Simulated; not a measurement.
# Ba2O6NH3, LDA with spin-orbit coupling: a self-consistent calculation at fixed positions

Program: an electronic-structure code (development build), plane waves with its own PAW datasets. The cell comes from a database entry, at a slightly scaled volume.

## Input

Lengths are in Å, energies in eV and positions fractional. Keys for the starting density, mixing and convergence are left out.

```yaml
crystal:
  lattice:
    - [3.482059, 6.031103, 0.0]
    - [-3.482059, 6.031103, 0.0]
    - [0.0, 0.0, 3.834303]
  atoms:
    - { symbol: Ba, position: [0.3333, 0.3334, 0.0] }
    - { symbol: Ba, position: [0.6667, 0.6666, 0.0] }
    - { symbol: O, position: [0.1796, 0.0, 0.0] }
    - { symbol: O, position: [0.0, 0.8204, 0.0] }
    - { symbol: O, position: [0.8204, 0.1796, 0.0] }
    - { symbol: "N", position: [0.0, 0.0, 0.0] }
    - { symbol: O, position: [0.4486, 0.5514, 0.5] }
    - { symbol: O, position: [0.5514, 0.0, 0.5] }
    - { symbol: O, position: [0.0, 0.4486, 0.5] }
    - { symbol: H, position: [0.308161, 0.691839, 0.5] }
    - { symbol: H, position: [0.691839, 0.0, 0.5] }
    - { symbol: H, position: [0.0, 0.308161, 0.5] }
kpoints:
  mp_grid: { grid: [3, 3, 5], shift: [0.0, 0.0, 0.5] }
magnetization:
  noncollinear: true
  spin_orbit: true
scf:
  occupations: { method: fermi_dirac, width: 0.123 }
hamiltonian:
  pseudopotentials: { kind: paw_fr }
  xc: lda
basis:
  ecutwfc: 420
```

## Result

- Free energy: -15324.4956 eV per cell, -1277.0413 eV per atom (its zero depends on the PAW datasets)
- Energy extrapolated to zero smearing: -15324.4955 eV per cell
- Valence electrons: 64
- k-points at the start of the run: 12
- Spin: spinor wavefunctions, with every site's spin moment under 0.01 μB

Electrons near each atom are the smooth valence density's integral over a sphere (radii in Å: Ba 1.40, O 0.95, N 1.02, H 0.66). The spheres may overlap, only waves up to 11 Å⁻¹ are summed, and the values aren't ionic charges.

| Atom | Electrons |
|---|---|
| Ba 1 | 7.35 |
| Ba 2 | 7.35 |
| O 3 | 5.96 |
| O 4 | 5.96 |
| O 5 | 5.96 |
| N 6 | 6.76 |
| O 7 | 5.77 |
| O 8 | 5.77 |
| O 9 | 5.77 |
| H 10 | 1.02 |
| H 11 | 1.02 |
| H 12 | 1.02 |

Long-wave Fourier components of the smooth valence density, as its integral over the cell times exp(-iG·r), in electrons:

| h k l | d, Å | Re | Im |
|---|---|---|---|
| 0 1 0 | 6.031 | 2.28 | 0.00 |
| 1 0 0 | 6.031 | 2.29 | 0.00 |
| 1 1 0 | 6.031 | 2.29 | 0.00 |
| 0 0 1 | 3.834 | 11.1 | 0.00 |
| 1 -1 0 | 3.482 | 6.74 | 2.71 |
| 1 2 0 | 3.482 | 6.74 | 2.71 |
| 2 1 0 | 3.482 | 6.74 | -2.71 |
| 0 1 1 | 3.236 | 11.9 | 0.00 |
| 0 1 -1 | 3.236 | 11.9 | 0.00 |
| 1 0 1 | 3.236 | 11.9 | 0.00 |
| 1 0 -1 | 3.236 | 11.9 | 0.00 |
| 1 1 1 | 3.236 | 11.9 | 0.00 |
| 1 1 -1 | 3.236 | 11.9 | 0.00 |
| 0 2 0 | 3.016 | 9.75 | 0.00 |

This state isn't known to be the ground state.
